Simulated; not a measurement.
# Zr2Cu, PBE: a self-consistent calculation at fixed positions

Program: an electronic-structure code (development build), plane waves with its own PAW datasets. The cell is a known structure type with other elements put in, then strained and with its atoms displaced. It was generated, and needn't be a real material.

## Input

Lengths are in Å, energies in eV and positions fractional. Keys for the starting density, mixing and convergence are left out.

```yaml
crystal:
  lattice:
    - [0.001976, 3.062988, -0.001107]
    - [3.081984, 0.001976, 0.009911]
    - [1.524572, 1.534425, -5.392632]
  atoms:
    - { symbol: Zr, position: [0.321409, 0.303451, 0.342142] }
    - { symbol: Zr, position: [0.655059, 0.742118, 0.711997] }
    - { symbol: Cu, position: [0.00546, 0.997947, 0.008822] }
kpoints:
  mp_grid: { grid: [6, 6, 4], shift: [0.0, 0.5, 0.5] }
magnetization:
  spin_polarized: false
scf:
  occupations: { method: fermi_dirac }
  lower_state_search: "off"
hamiltonian:
  pseudopotentials: { kind: paw }
  xc: pbe
basis:
  ecutwfc: 420
```

## Result

- Free energy: -14992.4117 eV per cell, -4997.4706 eV per atom (its zero depends on the PAW datasets)
- Energy extrapolated to zero smearing: -14992.3756 eV per cell
- Valence electrons: 43
- k-points at the start of the run: 72
- Spin: not polarised

Electrons near each atom are the smooth valence density's integral over a sphere (radii in Å: Zr 1.40, Cu 1.40). The spheres may overlap, only waves up to 11 Å⁻¹ are summed, and the values aren't ionic charges.

| Atom | Electrons |
|---|---|
| Zr 1 | 10.29 |
| Zr 2 | 10.41 |
| Cu 3 | 18.85 |

Long-wave Fourier components of the smooth valence density, as its integral over the cell times exp(-iG·r), in electrons:

| h k l | d, Å | Re | Im |
|---|---|---|---|
| 0 0 1 | 5.397 | 9.88 | 0.33 |
| 0 1 0 | 2.969 | 12.3 | 0.53 |
| 0 1 1 | 2.958 | 5.31 | 2.37 |
| 1 0 1 | 2.947 | 7.49 | -0.64 |
| 1 0 0 | 2.946 | 8.66 | -0.92 |
| 0 0 2 | 2.699 | 7.08 | 0.84 |
| 0 1 -1 | 2.348 | 20.9 | 1.09 |
| 0 1 2 | 2.333 | 18.8 | -4.50 |
| 1 0 2 | 2.333 | 20.3 | -3.95 |
| 1 0 -1 | 2.332 | 20.6 | 2.25 |
| 1 1 1 | 2.174 | 18.5 | -2.50 |
| 1 -1 0 | 2.171 | 18.9 | 0.93 |
| 1 1 0 | 2.019 | 6.59 | 0.09 |
| 1 -1 1 | 2.018 | 7.05 | -1.37 |

This state isn't known to be the ground state.
